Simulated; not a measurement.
# Sr2GaTaO6, r2SCAN: a self-consistent calculation at fixed positions

Program: an electronic-structure code (development build), plane waves with its own PAW datasets. The cell is disordered. It was generated, and needn't be a real material.

## Input

Lengths are in Å, energies in eV and positions fractional. Keys for the starting density, mixing and convergence are left out.

```yaml
crystal:
  lattice:
    - [5.684739, 0.545638, 0.637725]
    - [-0.156318, 4.255743, -0.246208]
    - [1.081892, 0.600755, 5.188272]
  atoms:
    - { symbol: Sr, position: [0.456092, 0.656804, 0.90594] }
    - { symbol: Sr, position: [0.838064, 0.556521, 0.220678] }
    - { symbol: Ga, position: [0.230776, 0.186068, 0.77104] }
    - { symbol: Ta, position: [0.890614, 0.031507, 0.596006] }
    - { symbol: O, position: [0.266674, 0.852348, 0.343935] }
    - { symbol: O, position: [0.042591, 0.516971, 0.589891] }
    - { symbol: O, position: [0.906056, 0.064348, 0.009739] }
    - { symbol: O, position: [0.405893, 0.146922, 0.130307] }
    - { symbol: O, position: [0.118821, 0.080627, 0.161442] }
    - { symbol: O, position: [0.393471, 0.535578, 0.440844] }
kpoints:
  mp_grid: { grid: [4, 4, 4], shift: [0.5, 0.5, 0.0] }
magnetization:
  spin_polarized: false
scf:
  occupations: { method: fermi_dirac, width: 0.0114 }
  lower_state_search: "off"
hamiltonian:
  pseudopotentials: { kind: paw }
  xc: r2scan
basis:
  ecutwfc: 500
```

## Result

- Free energy: -24239.1746 eV per cell, -2423.9175 eV per atom (its zero depends on the PAW datasets)
- Energy extrapolated to zero smearing: -24239.1722 eV per cell
- Valence electrons: 82
- k-points at the start of the run: 32
- Spin: not polarised

Electrons near each atom are the smooth valence density's integral over a sphere (radii in Å: Sr 1.40, Ga 1.40, Ta 1.40, O 0.95). The spheres may overlap, only waves up to 11 Å⁻¹ are summed, and the values aren't ionic charges.

| Atom | Electrons |
|---|---|
| Sr 1 | 8.34 |
| Sr 2 | 8.29 |
| Ga 3 | 12.58 |
| Ta 4 | 11.19 |
| O 5 | 5.63 |
| O 6 | 5.62 |
| O 7 | 5.76 |
| O 8 | 5.62 |
| O 9 | 5.77 |
| O 10 | 5.60 |

Long-wave Fourier components of the smooth valence density, as its integral over the cell times exp(-iG·r), in electrons:

| h k l | d, Å | Re | Im |
|---|---|---|---|
| 1 0 0 | 5.441 | 10.2 | -14.4 |
| 0 0 1 | 5.052 | -0.14 | 1.23 |
| 1 0 1 | 4.479 | -2.82 | 2.14 |
| 0 1 0 | 4.258 | 8.53 | -6.77 |
| 1 1 0 | 3.418 | 2.89 | -9.40 |
| 0 1 1 | 3.311 | 13.7 | -2.88 |
| 1 -1 0 | 3.292 | 15.4 | 3.05 |
| 1 0 -1 | 3.226 | -8.30 | -2.62 |
| 0 1 -1 | 3.202 | -0.65 | -7.21 |
| 1 1 1 | 3.186 | -6.87 | -11.9 |
| 1 -1 1 | 2.995 | -5.69 | 4.85 |
| 2 0 1 | 2.794 | 5.73 | -0.78 |
| 2 0 0 | 2.721 | -1.08 | 16.0 |
| 1 0 2 | 2.632 | 6.60 | -5.09 |

This state isn't known to be the ground state.
